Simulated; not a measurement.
# Ba8Sb8Zn4, a composed functional: a self-consistent calculation at fixed positions

Program: an electronic-structure code (development build), plane waves with its own PAW datasets. The cell is a slab in vacuum. It was generated, and needn't be a real material.

## Input

Lengths are in Å, energies in eV and positions fractional. Keys for the starting density, mixing and convergence are left out.

```yaml
crystal:
  lattice:
    - [8.47063, 0.0, 0.0]
    - [-2.840299, 7.91855, 0.0]
    - [0.0, 0.0, 24.99133894]
  atoms:
    - { symbol: Ba, position: [0.50512, 0.814664, 0.39338745] }
    - { symbol: Ba, position: [0.010405, 0.26626, 0.56160035] }
    - { symbol: Ba, position: [0.964369, 0.671496, 0.46519397] }
    - { symbol: Ba, position: [0.521828, 0.246182, 0.6447433] }
    - { symbol: Ba, position: [0.977757, 0.26851, 0.34011783] }
    - { symbol: Ba, position: [0.493888, 0.790505, 0.54000539] }
    - { symbol: Ba, position: [0.583572, 0.262664, 0.47608168] }
    - { symbol: Ba, position: [0.049118, 0.789034, 0.65988217] }
    - { symbol: Sb, position: [0.284826, 0.045063, 0.36130919] }
    - { symbol: Sb, position: [0.765895, 0.568275, 0.5694735] }
    - { symbol: Sb, position: [0.231919, 0.49372, 0.45669326] }
    - { symbol: Sb, position: [0.760062, 0.056769, 0.62218886] }
    - { symbol: Sb, position: [0.685534, 0.498051, 0.35298974] }
    - { symbol: Sb, position: [0.253284, 0.039347, 0.52610472] }
    - { symbol: Sb, position: [0.79984, 0.019582, 0.45578374] }
    - { symbol: Sb, position: [0.295075, 0.574124, 0.65961149] }
    - { symbol: Zn, position: [0.352476, 0.411082, 0.36181511] }
    - { symbol: Zn, position: [0.867841, 0.86618, 0.57121037] }
    - { symbol: Zn, position: [0.131329, 0.135444, 0.45063916] }
    - { symbol: Zn, position: [0.64208, 0.601307, 0.65935933] }
kpoints:
  mp_grid: { grid: [3, 3, 1], shift: [0.5, 0.0, 0.0] }
magnetization:
  spin_polarized: false
scf:
  occupations: { method: fermi_dirac }
  lower_state_search: "off"
hamiltonian:
  pseudopotentials: { kind: paw }
  xc: { exchange: r2scan, correlation: pbesol }
efield:
  axis: 3
  dipole_correction: true
  amplitude: 0.228
basis:
  ecutwfc: 500
```

## Result

- Free energy: -113195.0912 eV per cell, -5659.7546 eV per atom (its zero depends on the PAW datasets)
- Energy extrapolated to zero smearing: -113194.9486 eV per cell
- Valence electrons: 248
- k-points at the start of the run: 5
- Spin: not polarised

Electrons near each atom are the smooth valence density's integral over a sphere (radii in Å: Ba 1.40, Sb 1.40, Zn 1.40). The spheres may overlap, only waves up to 11 Å⁻¹ are summed, and the values aren't ionic charges.

| Atom | Electrons |
|---|---|
| Ba 1 | 7.45 |
| Ba 2 | 7.53 |
| Ba 3 | 7.43 |
| Ba 4 | 7.40 |
| Ba 5 | 7.33 |
| Ba 6 | 7.42 |
| Ba 7 | 7.42 |
| Ba 8 | 7.39 |
| Sb 9 | 13.07 |
| Sb 10 | 13.48 |
| Sb 11 | 13.27 |
| Sb 12 | 13.45 |
| Sb 13 | 13.09 |
| Sb 14 | 13.33 |
| Sb 15 | 13.37 |
| Sb 16 | 13.07 |
| Zn 17 | 11.14 |
| Zn 18 | 11.56 |
| Zn 19 | 11.38 |
| Zn 20 | 11.20 |

Long-wave Fourier components of the smooth valence density, as its integral over the cell times exp(-iG·r), in electrons:

| h k l | d, Å | Re | Im |
|---|---|---|---|
| 0 0 1 | 24.991 | -192 | 6.75 |
| 0 0 2 | 12.496 | 69.8 | -5.59 |
| 0 0 3 | 8.330 | 29.2 | -2.03 |
| 1 0 0 | 7.973 | -2.89 | 4.05 |
| 0 1 0 | 7.919 | -2.02 | -3.72 |
| 1 0 1 | 7.596 | -22.4 | -1.65 |
| 1 0 -1 | 7.596 | 15.6 | -5.72 |
| 0 1 1 | 7.549 | -32.0 | 2.33 |
| 0 1 -1 | 7.549 | 17.3 | 5.34 |
| 1 -1 0 | 6.903 | 37.4 | 2.61 |
| 1 0 2 | 6.721 | 48.5 | -4.06 |
| 1 0 -2 | 6.721 | -14.8 | 6.75 |
| 0 1 2 | 6.689 | 53.7 | -4.67 |
| 0 1 -2 | 6.689 | -3.95 | -2.39 |

This state isn't known to be the ground state.
